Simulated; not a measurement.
# C5H10, r2SCAN: a self-consistent calculation at fixed positions

Program: an electronic-structure code (development build), plane waves with its own PAW datasets. The system is an isolated atom, molecule or cluster in a periodic box.

## Input

Lengths are in Å, energies in eV and positions fractional. Keys for the starting density, mixing and convergence are left out.

```yaml
crystal:
  lattice:
    - [14.213308, 0.0, 0.0]
    - [0.0, 14.145915, 0.0]
    - [0.0, 0.0, 14.312028]
  atoms:
    - { symbol: C, position: [0.50732439, 0.563237262, 0.572308523] }
    - { symbol: C, position: [0.42657513, 0.573652455, 0.502292458] }
    - { symbol: C, position: [0.43381625, 0.491798778, 0.435031261] }
    - { symbol: C, position: [0.526273358, 0.439974359, 0.461305919] }
    - { symbol: C, position: [0.571713624, 0.480270393, 0.545180757] }
    - { symbol: H, position: [0.488971318, 0.562242306, 0.640604811] }
    - { symbol: H, position: [0.552064688, 0.633629018, 0.564965429] }
    - { symbol: H, position: [0.432186738, 0.636384514, 0.465333133] }
    - { symbol: H, position: [0.361891389, 0.566742045, 0.541677757] }
    - { symbol: H, position: [0.449758747, 0.519600888, 0.359395189] }
    - { symbol: H, position: [0.380022841, 0.441663181, 0.436332693] }
    - { symbol: H, position: [0.578787199, 0.440214418, 0.409342172] }
    - { symbol: H, position: [0.508719527, 0.363615486, 0.488346906] }
    - { symbol: H, position: [0.638108611, 0.505303142, 0.534791953] }
    - { symbol: H, position: [0.578344417, 0.434261185, 0.600232355] }
kpoints:
  mp_grid: { grid: [1, 1, 1], shift: [0.0, 0.0, 0.0] }
magnetization:
  spin_polarized: false
scf:
  occupations: { method: fermi_dirac }
  lower_state_search: "off"
hamiltonian:
  pseudopotentials: { kind: paw }
  xc: r2scan
basis:
  ecutwfc: 500
```

## Result

- Free energy: -1418.5332 eV per cell, -94.5689 eV per atom (its zero depends on the PAW datasets)
- Energy extrapolated to zero smearing: -1418.5332 eV per cell
- Valence electrons: 30
- k-points at the start of the run: 1
- Spin: not polarised

Electrons near each atom are the smooth valence density's integral over a sphere (radii in Å: C 1.06, H 0.66). The spheres may overlap, only waves up to 11 Å⁻¹ are summed, and the values aren't ionic charges.

| Atom | Electrons |
|---|---|
| C 1 | 4.66 |
| C 2 | 4.77 |
| C 3 | 4.64 |
| C 4 | 4.68 |
| C 5 | 4.90 |
| H 6 | 1.00 |
| H 7 | 0.79 |
| H 8 | 0.96 |
| H 9 | 0.90 |
| H 10 | 0.80 |
| H 11 | 0.95 |
| H 12 | 0.94 |
| H 13 | 0.80 |
| H 14 | 0.99 |
| H 15 | 0.98 |

Long-wave Fourier components of the smooth valence density, as its integral over the cell times exp(-iG·r), in electrons:

| h k l | d, Å | Re | Im |
|---|---|---|---|
| 0 0 1 | 14.312 | -27.1 | 0.60 |
| 1 0 0 | 14.213 | -26.8 | -0.95 |
| 0 1 0 | 14.146 | -26.9 | 1.69 |
| 1 0 1 | 10.085 | 22.5 | 0.29 |
| 1 0 -1 | 10.085 | 25.7 | 1.47 |
| 0 1 1 | 10.061 | 22.6 | -1.89 |
| 0 1 -1 | 10.061 | 25.8 | -1.05 |
| 1 1 0 | 10.026 | 25.6 | -0.71 |
| 1 -1 0 | 10.026 | 22.3 | 2.22 |
| 1 1 1 | 8.212 | -20.1 | 1.00 |
| 1 1 -1 | 8.212 | -26.1 | 0.13 |
| 1 -1 1 | 8.212 | -19.9 | -1.53 |
| 1 -1 -1 | 8.212 | -20.1 | -2.32 |
| 0 0 2 | 7.156 | 19.7 | -0.96 |

This state isn't known to be the ground state.
